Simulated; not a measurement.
# Ba2Br2Ag2, a composed functional: a self-consistent calculation at fixed positions

Program: an electronic-structure code (development build), plane waves with its own PAW datasets. The cell is a known structure type with other elements put in, at an estimated volume. It was generated, and needn't be a real material.

## Input

Lengths are in Å, energies in eV and positions fractional. Keys for the starting density, mixing and convergence are left out.

```yaml
crystal:
  lattice:
    - [4.703672, 0.0, 0.0]
    - [0.0, 4.703672, 0.0]
    - [0.0, 0.0, 7.763981]
  atoms:
    - { symbol: Ba, position: [0.25, 0.25, 0.1911] }
    - { symbol: Ba, position: [0.75, 0.75, 0.8089] }
    - { symbol: Br, position: [0.25, 0.25, 0.6497] }
    - { symbol: Br, position: [0.75, 0.75, 0.3503] }
    - { symbol: Ag, position: [0.75, 0.25, 0.0] }
    - { symbol: Ag, position: [0.25, 0.75, 0.0] }
kpoints:
  mp_grid: { grid: [4, 4, 3], shift: [0.5, 0.5, 0.5] }
magnetization:
  spin_polarized: false
scf:
  occupations: { method: fermi_dirac }
  lower_state_search: "off"
hamiltonian:
  pseudopotentials: { kind: paw }
  xc: { exchange: { rpw86: 0.48, b88: 0.52 }, correlation: lyp }
basis:
  ecutwfc: 420
```

## Result

- Free energy: -32819.7023 eV per cell, -5469.9504 eV per atom (its zero depends on the PAW datasets)
- Energy extrapolated to zero smearing: -32819.7021 eV per cell
- Valence electrons: 72
- k-points at the start of the run: 6
- Spin: not polarised

Electrons near each atom are the smooth valence density's integral over a sphere (radii in Å: Ba 1.40, Br 1.40, Ag 1.40). The spheres may overlap, only waves up to 11 Å⁻¹ are summed, and the values aren't ionic charges.

| Atom | Electrons |
|---|---|
| Ba 1 | 7.54 |
| Ba 2 | 7.54 |
| Br 3 | 6.07 |
| Br 4 | 6.07 |
| Ag 5 | 18.37 |
| Ag 6 | 18.37 |

Long-wave Fourier components of the smooth valence density, as its integral over the cell times exp(-iG·r), in electrons:

| h k l | d, Å | Re | Im |
|---|---|---|---|
| 0 0 1 | 7.764 | 34.2 | 0.00 |
| 0 1 1 | 4.023 | -2.70 | 0.00 |
| 0 1 -1 | 4.023 | 2.70 | 0.00 |
| 1 0 1 | 4.023 | -2.70 | 0.00 |
| 1 0 -1 | 4.023 | 2.70 | 0.00 |
| 0 0 2 | 3.882 | 19.6 | 0.00 |
| 1 1 0 | 3.326 | 12.1 | 0.00 |
| 1 -1 0 | 3.326 | -12.1 | 0.00 |
| 1 1 1 | 3.057 | 26.7 | 0.00 |
| 1 1 -1 | 3.057 | 26.7 | 0.00 |
| 1 -1 1 | 3.057 | -26.7 | 0.00 |
| 1 -1 -1 | 3.057 | -26.7 | 0.00 |
| 0 1 2 | 2.994 | -10.1 | 0.00 |
| 0 1 -2 | 2.994 | 10.1 | 0.00 |

This state isn't known to be the ground state.
